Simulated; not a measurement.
# C2SiBH7, PBE0: a self-consistent calculation at fixed positions

Program: an electronic-structure code (development build), plane waves with its own PAW datasets. The system is an isolated atom, molecule or cluster in a periodic box.

## Input

Lengths are in Å, energies in eV and positions fractional. Keys for the starting density, mixing and convergence are left out.

```yaml
crystal:
  lattice:
    - [13.92978, 0.0, 0.0]
    - [0.0, 14.218284, 0.0]
    - [0.0, 0.0, 14.037773]
  atoms:
    - { symbol: C, position: [0.412522059, 0.576862912, 0.462975802] }
    - { symbol: Si, position: [0.51574295, 0.497978036, 0.437786094] }
    - { symbol: C, position: [0.597560515, 0.498323429, 0.543829331] }
    - { symbol: B, position: [0.610297518, 0.415949099, 0.600941479] }
    - { symbol: H, position: [0.386294173, 0.564742859, 0.531078475] }
    - { symbol: H, position: [0.358270523, 0.570051584, 0.410064494] }
    - { symbol: H, position: [0.440065395, 0.648999148, 0.459304643] }
    - { symbol: H, position: [0.562285362, 0.527559817, 0.355514342] }
    - { symbol: H, position: [0.479952189, 0.404415979, 0.423022412] }
    - { symbol: H, position: [0.641729477, 0.555130381, 0.55980898] }
    - { symbol: H, position: [0.615283695, 0.351000852, 0.644485658] }
kpoints:
  mp_grid: { grid: [1, 1, 1], shift: [0, 0, 0] }
magnetization:
  spin_polarized: false
scf:
  occupations: { method: fermi_dirac }
hamiltonian:
  pseudopotentials: { kind: paw }
  xc: pbe0
basis:
  ecutwfc: 420
```

## Result

- Free energy: -1404.6444 eV per cell, -127.6949 eV per atom (its zero depends on the PAW datasets)
- Valence electrons: 22
- k-points at the start of the run: 1
- Spin: not polarised

Electrons near each atom are the smooth valence density's integral over a sphere (radii in Å: C 1.06, Si 1.40, B 1.15, H 0.66). The spheres may overlap, only waves up to 11 Å⁻¹ are summed, and the values aren't ionic charges.

| Atom | Electrons |
|---|---|
| C 1 | 4.63 |
| Si 2 | 4.42 |
| C 3 | 4.36 |
| B 4 | 3.21 |
| H 5 | 0.94 |
| H 6 | 0.90 |
| H 7 | 0.86 |
| H 8 | 0.79 |
| H 9 | 0.77 |
| H 10 | 0.91 |
| H 11 | 0.84 |

Long-wave Fourier components of the smooth valence density, as its integral over the cell times exp(-iG·r), in electrons:

| h k l | d, Å | Re | Im |
|---|---|---|---|
| 0 1 0 | 14.218 | -19.3 | 1.04 |
| 0 0 1 | 14.038 | -19.1 | -0.31 |
| 1 0 0 | 13.930 | -18.0 | 2.30 |
| 0 1 1 | 9.989 | 18.7 | -0.94 |
| 0 1 -1 | 9.989 | 15.0 | -1.92 |
| 1 1 0 | 9.950 | 18.7 | -3.09 |
| 1 -1 0 | 9.950 | 13.0 | -1.32 |
| 1 0 1 | 9.888 | 12.8 | -0.76 |
| 1 0 -1 | 9.888 | 18.4 | -2.31 |
| 1 1 1 | 8.118 | -15.3 | 2.39 |
| 1 1 -1 | 8.118 | -17.1 | 3.12 |
| 1 -1 1 | 8.118 | -7.78 | -0.90 |
| 1 -1 -1 | 8.118 | -15.1 | 1.74 |
| 0 2 0 | 7.109 | 12.9 | -2.04 |

This state isn't known to be the ground state.
